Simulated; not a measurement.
# PrSn3, a composed functional: a self-consistent calculation at fixed positions

Program: an electronic-structure code (development build), plane waves with its own PAW datasets. The cell is a known structure type with other elements put in, at an estimated volume. It was generated, and needn't be a real material.

## Input

Lengths are in Å, energies in eV and positions fractional. Keys for the starting density, mixing and convergence are left out.

```yaml
crystal:
  lattice:
    - [5.01906, 0.0, 0.0]
    - [0.0, 5.01906, 0.0]
    - [0.0, 0.0, 5.01906]
  atoms:
    - { symbol: Pr, position: [0.0, 0.0, 0.0], spin: 2.0 }
    - { symbol: Sn, position: [0.0, 0.5, 0.5] }
    - { symbol: Sn, position: [0.5, 0.0, 0.5] }
    - { symbol: Sn, position: [0.5, 0.5, 0.0] }
kpoints:
  mp_grid: { grid: [4, 4, 4], shift: [0, 0, 0] }
magnetization:
  spin_polarized: true
scf:
  occupations: { method: fermi_dirac, width: 0.045 }
hamiltonian:
  pseudopotentials: { kind: paw }
  xc: { exchange: pbesol, correlation: pbesol, exx: { coeff: 0.21 } }
basis:
  ecutwfc: 420
```

## Result

- Free energy: -24776.8984 eV per cell, -6194.2246 eV per atom (its zero depends on the PAW datasets)
- Energy extrapolated to zero smearing: -24776.8977 eV per cell
- Valence electrons: 55
- k-points at the start of the run: 10
- Spin: collinear
- Total spin moment of the cell: about 2.1 μB

Electrons near each atom are the smooth valence density's integral over a sphere (radii in Å: Pr 1.40, Sn 1.40). The spheres may overlap, only waves up to 11 Å⁻¹ are summed, and the values aren't ionic charges. The spin moments are the program's own, from other spheres that don't overlap.

| Atom | Electrons | Spin moment, μB |
|---|---|---|
| Pr 1 | 10.25 | 2.09 |
| Sn 2 | 12.09 | 0.00 |
| Sn 3 | 12.09 | 0.00 |
| Sn 4 | 12.09 | -0.03 |

Long-wave Fourier components of the smooth valence density, as its integral over the cell times exp(-iG·r), in electrons:

| h k l | d, Å | Re | Im |
|---|---|---|---|
| 0 0 1 | 5.019 | -2.04 | 0.00 |
| 0 1 0 | 5.019 | -2.04 | 0.00 |
| 1 0 0 | 5.019 | -2.04 | 0.00 |
| 0 1 1 | 3.549 | -2.54 | 0.00 |
| 0 1 -1 | 3.549 | -2.54 | 0.00 |
| 1 0 1 | 3.549 | -2.54 | 0.00 |
| 1 0 -1 | 3.549 | -2.54 | 0.00 |
| 1 1 0 | 3.549 | -2.53 | 0.00 |
| 1 -1 0 | 3.549 | -2.56 | 0.00 |
| 1 1 1 | 2.898 | 28.8 | 0.00 |
| 1 1 -1 | 2.898 | 28.8 | 0.00 |
| 1 -1 1 | 2.898 | 28.8 | 0.00 |
| 1 -1 -1 | 2.898 | 28.8 | 0.00 |
| 0 0 2 | 2.510 | 24.6 | 0.00 |

This state isn't known to be the ground state. An open f shell has many self-consistent states, and a run often ends in a higher one.
